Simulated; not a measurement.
# O6W2, LDA with spin-orbit coupling: a self-consistent calculation at fixed positions

Program: an electronic-structure code (development build), plane waves with its own PAW datasets. The cell is strained, with displaced atoms. It was generated, and needn't be a real material.

## Input

Lengths are in Å, energies in eV and positions fractional. Keys for the starting density, mixing and convergence are left out.

```yaml
crystal:
  lattice:
    - [5.64832534, 0.00361586, 0.06850917]
    - [0.00361586, 5.60571383, -0.01226729]
    - [0.04616172, -0.00826574, 3.79863101]
  atoms:
    - { symbol: O, position: [0.26196209, 0.24664398, 0.48199381] }
    - { symbol: O, position: [0.74565168, 0.75185768, 0.5309381] }
    - { symbol: W, position: [0.25041678, 0.24571336, 0.92860178] }
    - { symbol: W, position: [0.7561222, 0.75209, 0.06297054] }
    - { symbol: O, position: [0.99558876, 0.99821538, 0.00866116] }
    - { symbol: O, position: [0.49796461, 0.00050716, 0.99476171] }
    - { symbol: O, position: [0.49962959, 0.49856691, 0.01002582] }
    - { symbol: O, position: [0.0002284, 0.49521024, 0.01275814] }
kpoints:
  mp_grid: { grid: [3, 3, 5], shift: [0.5, 0.0, 0.5] }
magnetization:
  noncollinear: true
  spin_orbit: true
scf:
  occupations: { method: fermi_dirac }
hamiltonian:
  pseudopotentials: { kind: paw_fr }
  xc: lda
basis:
  ecutwfc: 420
```

## Result

- Free energy: -23638.9744 eV per cell, -2954.8718 eV per atom (its zero depends on the PAW datasets)
- Energy extrapolated to zero smearing: -23638.9718 eV per cell
- Valence electrons: 64
- k-points at the start of the run: 23
- Spin: spinor wavefunctions, with every site's spin moment under 0.01 μB

Electrons near each atom are the smooth valence density's integral over a sphere (radii in Å: O 0.95, W 1.40). The spheres may overlap, only waves up to 11 Å⁻¹ are summed, and the values aren't ionic charges.

| Atom | Electrons |
|---|---|
| O 1 | 5.85 |
| O 2 | 5.79 |
| W 3 | 13.28 |
| W 4 | 13.10 |
| O 5 | 5.67 |
| O 6 | 5.63 |
| O 7 | 5.61 |
| O 8 | 5.64 |

Long-wave Fourier components of the smooth valence density, as its integral over the cell times exp(-iG·r), in electrons:

| h k l | d, Å | Re | Im |
|---|---|---|---|
| 1 0 0 | 5.647 | -0.21 | 0.08 |
| 0 1 0 | 5.606 | 0.60 | -0.15 |
| 1 1 0 | 3.981 | -28.1 | 0.52 |
| 1 -1 0 | 3.976 | 28.1 | -0.67 |
| 0 0 1 | 3.798 | 26.0 | 0.01 |
| 1 0 1 | 3.187 | 5.53 | -0.36 |
| 0 1 -1 | 3.151 | -4.61 | -0.55 |
| 0 1 1 | 3.138 | 4.87 | 0.66 |
| 1 0 -1 | 3.116 | -4.03 | 0.81 |
| 2 0 0 | 2.824 | -4.61 | 1.33 |
| 0 2 0 | 2.803 | -4.61 | 0.14 |
| 1 -1 1 | 2.774 | 3.42 | 0.39 |
| 1 1 1 | 2.767 | -3.18 | -0.90 |
| 1 1 -1 | 2.729 | -3.56 | 1.03 |

This state isn't known to be the ground state.
